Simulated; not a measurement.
# AuSi2, a composed functional: a self-consistent calculation at fixed positions

Program: an electronic-structure code (development build), plane waves with its own PAW datasets. The cell is a known structure type with other elements put in, at an estimated volume. It was generated, and needn't be a real material.

## Input

Lengths are in Å, energies in eV and positions fractional. Keys for the starting density, mixing and convergence are left out.

```yaml
crystal:
  lattice:
    - [0.0, 3.249568, 0.0]
    - [3.249568, 0.0, 0.0]
    - [1.624784, 1.624784, -3.991384]
  atoms:
    - { symbol: Au, position: [0.0, 0.0, 0.0] }
    - { symbol: Si, position: [0.333, 0.333, 0.334] }
    - { symbol: Si, position: [0.667, 0.667, 0.666] }
kpoints:
  mp_grid: { grid: [4, 4, 3], shift: [0, 0, 0] }
magnetization:
  spin_polarized: false
scf:
  occupations: { method: gaussian, width: 0.0463 }
hamiltonian:
  pseudopotentials: { kind: paw }
  xc: { preset: r2scan0, exx: 0.143 }
basis:
  ecutwfc: 500
```

## Result

The hybrid ran on the mesh above. Its free energy and density were then corrected to a 6×6×5 mesh, by adding the change that an r2SCAN run showed between the two meshes.

- Free energy: -14437.0854 eV per cell, -4812.3618 eV per atom (its zero depends on the PAW datasets)
- Valence electrons: 27
- k-points at the start of the run: 17
- Spin: not polarised

Electrons near each atom are the smooth valence density's integral over a sphere (radii in Å: Au 1.40, Si 1.40). The spheres may overlap, only waves up to 11 Å⁻¹ are summed, and the values aren't ionic charges.

| Atom | Electrons |
|---|---|
| Au 1 | 18.25 |
| Si 2 | 3.55 |
| Si 3 | 3.55 |

Long-wave Fourier components of the smooth valence density, as its integral over the cell times exp(-iG·r), in electrons:

| h k l | d, Å | Re | Im |
|---|---|---|---|
| 0 0 1 | 3.991 | 12.3 | 0.00 |
| 0 1 0 | 3.010 | 10.7 | 0.00 |
| 0 1 1 | 3.010 | 10.7 | 0.00 |
| 1 0 0 | 3.010 | 10.7 | 0.00 |
| 1 0 1 | 3.010 | 10.7 | 0.00 |
| 1 1 1 | 2.298 | 9.26 | 0.00 |
| 1 -1 0 | 2.298 | 9.28 | 0.00 |
| 0 1 2 | 2.059 | 7.49 | 0.00 |
| 0 1 -1 | 2.059 | 7.50 | 0.00 |
| 1 0 2 | 2.059 | 7.49 | 0.00 |
| 1 0 -1 | 2.059 | 7.50 | 0.00 |
| 0 0 2 | 1.996 | 7.08 | 0.00 |
| 1 1 0 | 1.991 | 7.02 | 0.00 |
| 1 1 2 | 1.991 | 7.03 | 0.00 |

This state isn't known to be the ground state.
